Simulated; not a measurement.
# Cs4In2S5, LDA: a self-consistent calculation at fixed positions

Program: an electronic-structure code (development build), plane waves with its own PAW datasets. The cell is a crystal's, with a point defect. It was generated, and needn't be a real material.

## Input

Lengths are in Å, energies in eV and positions fractional. Keys for the starting density, mixing and convergence are left out.

```yaml
crystal:
  lattice:
    - [0.10902, 7.306476, -0.0237]
    - [6.778429, -3.54711, 0.059407]
    - [1.196901, 3.698907, -7.913282]
  atoms:
    - { symbol: Cs, position: [0.904168, 0.580887, 0.782267] }
    - { symbol: Cs, position: [0.115501, 0.444756, 0.196364] }
    - { symbol: Cs, position: [0.283798, 0.16738, 0.642668] }
    - { symbol: Cs, position: [0.718975, 0.777342, 0.367003] }
    - { symbol: In, position: [0.463114, 0.069508, 0.168479] }
    - { symbol: In, position: [0.585685, 0.954816, 0.803521] }
    - { symbol: S, position: [0.737538, 0.979397, 0.011665] }
    - { symbol: S, position: [0.27032, 0.990159, 0.971419] }
    - { symbol: S, position: [0.569467, 0.377258, 0.242104] }
    - { symbol: S, position: [0.437933, 0.65212, 0.785436] }
    - { symbol: S, position: [0.793531, 0.189315, 0.590228] }
kpoints:
  mp_grid: { grid: [3, 3, 3], shift: [0.0, 0.0, 0.5] }
magnetization:
  spin_polarized: false
scf:
  occupations: { method: fermi_dirac }
  lower_state_search: "off"
hamiltonian:
  pseudopotentials: { kind: paw }
  xc: lda
basis:
  ecutwfc: 420
```

## Result

- Free energy: -37289.3366 eV per cell, -3389.9397 eV per atom (its zero depends on the PAW datasets)
- Energy extrapolated to zero smearing: -37289.3228 eV per cell
- Valence electrons: 92
- k-points at the start of the run: 14
- Spin: not polarised

Electrons near each atom are the smooth valence density's integral over a sphere (radii in Å: Cs 1.40, In 1.40, S 1.32). The spheres may overlap, only waves up to 11 Å⁻¹ are summed, and the values aren't ionic charges.

| Atom | Electrons |
|---|---|
| Cs 1 | 6.67 |
| Cs 2 | 6.67 |
| Cs 3 | 6.68 |
| Cs 4 | 6.69 |
| In 5 | 11.76 |
| In 6 | 12.30 |
| S 7 | 5.39 |
| S 8 | 5.37 |
| S 9 | 5.34 |
| S 10 | 5.53 |
| S 11 | 5.44 |

Long-wave Fourier components of the smooth valence density, as its integral over the cell times exp(-iG·r), in electrons:

| h k l | d, Å | Re | Im |
|---|---|---|---|
| 0 0 1 | 7.909 | 11.7 | 4.93 |
| 0 1 0 | 6.767 | 18.6 | -3.22 |
| 1 0 1 | 6.176 | -10.1 | -3.44 |
| 1 -1 0 | 6.015 | -12.8 | 2.67 |
| 1 0 0 | 5.872 | -21.4 | 7.67 |
| 1 -1 1 | 5.779 | -19.4 | -3.75 |
| 0 1 1 | 5.527 | 1.75 | 8.91 |
| 0 1 -1 | 4.828 | 16.9 | -1.41 |
| 1 0 2 | 4.248 | 0.48 | -0.77 |
| 1 -1 -1 | 4.177 | -2.49 | 2.00 |
| 1 0 -1 | 3.960 | -3.67 | -4.88 |
| 0 0 2 | 3.954 | -19.5 | -4.73 |
| 1 -1 2 | 3.946 | -0.32 | 6.92 |
| 1 1 1 | 3.888 | -0.59 | 2.95 |

This state isn't known to be the ground state.
